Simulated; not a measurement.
# B6Tb3Ge3Li3Al3, PBE: a self-consistent calculation at fixed positions

Program: an electronic-structure code (development build), plane waves with its own PAW datasets. The cell is a stack of two films. It was generated, and needn't be a real material.

## Input

Lengths are in Å, energies in eV and positions fractional. Keys for the starting density, mixing and convergence are left out.

```yaml
crystal:
  lattice:
    - [3.696753, -0.020457, 0.013597]
    - [-1.866093, 3.234245, -0.047441]
    - [0.082745, -0.285577, 22.682088]
  atoms:
    - { symbol: B, position: [0.81271, 0.116679, 0.029287] }
    - { symbol: B, position: [0.787613, 0.089898, 0.165976] }
    - { symbol: B, position: [0.781101, 0.11231, 0.292511] }
    - { symbol: B, position: [0.160315, 0.809476, 0.032385] }
    - { symbol: B, position: [0.163327, 0.801558, 0.164492] }
    - { symbol: B, position: [0.145966, 0.793577, 0.295327] }
    - { symbol: Tb, position: [0.478765, 0.443398, 0.095817] }
    - { symbol: Tb, position: [0.453443, 0.44437, 0.225862] }
    - { symbol: Tb, position: [0.458797, 0.418747, 0.362815] }
    - { symbol: Ge, position: [0.933206, 0.597022, 0.510066] }
    - { symbol: Ge, position: [0.286933, 0.257709, 0.702269] }
    - { symbol: Ge, position: [0.580379, 0.915029, 0.891355] }
    - { symbol: Li, position: [0.252158, 0.252382, 0.55529] }
    - { symbol: Li, position: [0.614267, 0.966998, 0.748151] }
    - { symbol: Li, position: [0.916062, 0.578878, 0.935804] }
    - { symbol: Al, position: [0.602777, 0.93284, 0.459611] }
    - { symbol: Al, position: [0.932243, 0.564383, 0.653559] }
    - { symbol: Al, position: [0.28638, 0.281766, 0.845567] }
kpoints:
  mp_grid: { grid: [6, 6, 1], shift: [0.0, 0.5, 0.0] }
magnetization:
  spin_polarized: false
scf:
  occupations: { method: fermi_dirac }
  lower_state_search: "off"
hamiltonian:
  pseudopotentials: { kind: paw }
  xc: pbe
basis:
  ecutwfc: 420
```

## Result

- Free energy: -45859.7534 eV per cell, -2547.7641 eV per atom (its zero depends on the PAW datasets)
- Energy extrapolated to zero smearing: -45858.7152 eV per cell
- Valence electrons: 135
- k-points at the start of the run: 18
- Spin: not polarised

Electrons near each atom are the smooth valence density's integral over a sphere (radii in Å: B 1.15, Tb 1.40, Ge 1.40, Li 1.40, Al 1.40). The spheres may overlap, only waves up to 11 Å⁻¹ are summed, and the values aren't ionic charges.

| Atom | Electrons |
|---|---|
| B 1 | 2.46 |
| B 2 | 2.71 |
| B 3 | 2.66 |
| B 4 | 2.53 |
| B 5 | 2.71 |
| B 6 | 2.67 |
| Tb 7 | 17.19 |
| Tb 8 | 17.31 |
| Tb 9 | 17.08 |
| Ge 10 | 13.26 |
| Ge 11 | 13.32 |
| Ge 12 | 13.33 |
| Li 13 | 3.02 |
| Li 14 | 3.05 |
| Li 15 | 3.11 |
| Al 16 | 2.35 |
| Al 17 | 2.18 |
| Al 18 | 2.25 |

Long-wave Fourier components of the smooth valence density, as its integral over the cell times exp(-iG·r), in electrons:

| h k l | d, Å | Re | Im |
|---|---|---|---|
| 0 0 1 | 22.676 | 3.19 | -23.3 |
| 0 0 2 | 11.338 | -9.19 | -3.21 |
| 0 0 3 | 7.559 | -4.55 | -2.25 |
| 0 0 4 | 5.669 | -4.89 | 5.20 |
| 0 0 5 | 4.535 | -34.0 | 4.01 |
| 0 0 6 | 3.779 | -5.50 | -39.7 |
| 0 0 7 | 3.240 | -23.4 | 12.6 |
| 0 1 0 | 3.223 | -28.7 | -12.8 |
| 1 -1 0 | 3.222 | 30.8 | -7.66 |
| 0 1 -1 | 3.202 | 14.7 | -24.1 |
| 1 -1 1 | 3.198 | -8.82 | -5.45 |
| 1 0 0 | 3.192 | -33.8 | -8.16 |
| 1 -1 -1 | 3.182 | 6.49 | 33.2 |
| 0 1 1 | 3.180 | 7.24 | 30.7 |

This state isn't known to be the ground state.
